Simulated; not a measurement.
# Si2Zr2O8, PBE: a self-consistent calculation at fixed positions

Program: an electronic-structure code (development build), plane waves with its own PAW datasets. The cell is a slab in vacuum. It was generated, and needn't be a real material.

## Input

Lengths are in Å, energies in eV and positions fractional. Keys for the starting density, mixing and convergence are left out.

```yaml
crystal:
  lattice:
    - [5.578231, 0.0, 0.0]
    - [-1.531336, 5.385226, 0.0]
    - [0.0, 0.0, 20.53891344]
  atoms:
    - { symbol: Si, position: [0.685911, 0.805222, 0.42551972] }
    - { symbol: Si, position: [0.796294, 0.639809, 0.58615143] }
    - { symbol: Zr, position: [0.399681, 0.029605, 0.52178369] }
    - { symbol: Zr, position: [0.05597, 0.450574, 0.47033448] }
    - { symbol: O, position: [0.685437, 0.378844, 0.54721646] }
    - { symbol: O, position: [0.840622, 0.607928, 0.41384857] }
    - { symbol: O, position: [0.09205, 0.739979, 0.54425845] }
    - { symbol: O, position: [0.162356, 0.271854, 0.56057295] }
    - { symbol: O, position: [0.771472, 0.07499, 0.46224545] }
    - { symbol: O, position: [0.324501, 0.15709, 0.44092542] }
    - { symbol: O, position: [0.420084, 0.692734, 0.45538527] }
    - { symbol: O, position: [0.617008, 0.817565, 0.58308477] }
kpoints:
  mp_grid: { grid: [4, 4, 1], shift: [0.5, 0.5, 0.0] }
magnetization:
  spin_polarized: false
scf:
  occupations: { method: fermi_dirac }
  lower_state_search: "off"
hamiltonian:
  pseudopotentials: { kind: paw }
  xc: pbe
efield:
  axis: 3
  dipole_correction: true
basis:
  ecutwfc: 420
```

## Result

- Free energy: -14185.9500 eV per cell, -1182.1625 eV per atom (its zero depends on the PAW datasets)
- Energy extrapolated to zero smearing: -14185.8990 eV per cell
- Valence electrons: 80
- k-points at the start of the run: 8
- Spin: not polarised

Electrons near each atom are the smooth valence density's integral over a sphere (radii in Å: Si 1.40, Zr 1.40, O 0.95). The spheres may overlap, only waves up to 11 Å⁻¹ are summed, and the values aren't ionic charges.

| Atom | Electrons |
|---|---|
| Si 1 | 6.34 |
| Si 2 | 5.46 |
| Zr 3 | 10.32 |
| Zr 4 | 9.96 |
| O 5 | 5.77 |
| O 6 | 5.83 |
| O 7 | 5.77 |
| O 8 | 5.49 |
| O 9 | 5.78 |
| O 10 | 5.63 |
| O 11 | 5.88 |
| O 12 | 5.75 |

Long-wave Fourier components of the smooth valence density, as its integral over the cell times exp(-iG·r), in electrons:

| h k l | d, Å | Re | Im |
|---|---|---|---|
| 0 0 1 | 20.539 | -74.4 | 0.00 |
| 0 0 2 | 10.270 | 59.1 | 0.13 |
| 0 0 3 | 6.846 | -38.4 | -0.40 |
| 0 1 0 | 5.385 | -1.41 | 2.12 |
| 1 0 0 | 5.365 | -1.61 | -0.60 |
| 0 1 1 | 5.209 | 0.79 | 0.68 |
| 0 1 -1 | 5.209 | 1.07 | -2.81 |
| 1 0 1 | 5.191 | 1.85 | 0.06 |
| 1 0 -1 | 5.191 | 1.13 | 3.21 |
| 0 0 4 | 5.135 | 17.2 | 0.75 |
| 0 1 2 | 4.769 | 0.48 | -4.55 |
| 0 1 -2 | 4.769 | 0.13 | 1.34 |
| 1 0 2 | 4.756 | -1.83 | -1.68 |
| 1 0 -2 | 4.756 | -0.47 | -6.77 |

This state isn't known to be the ground state.
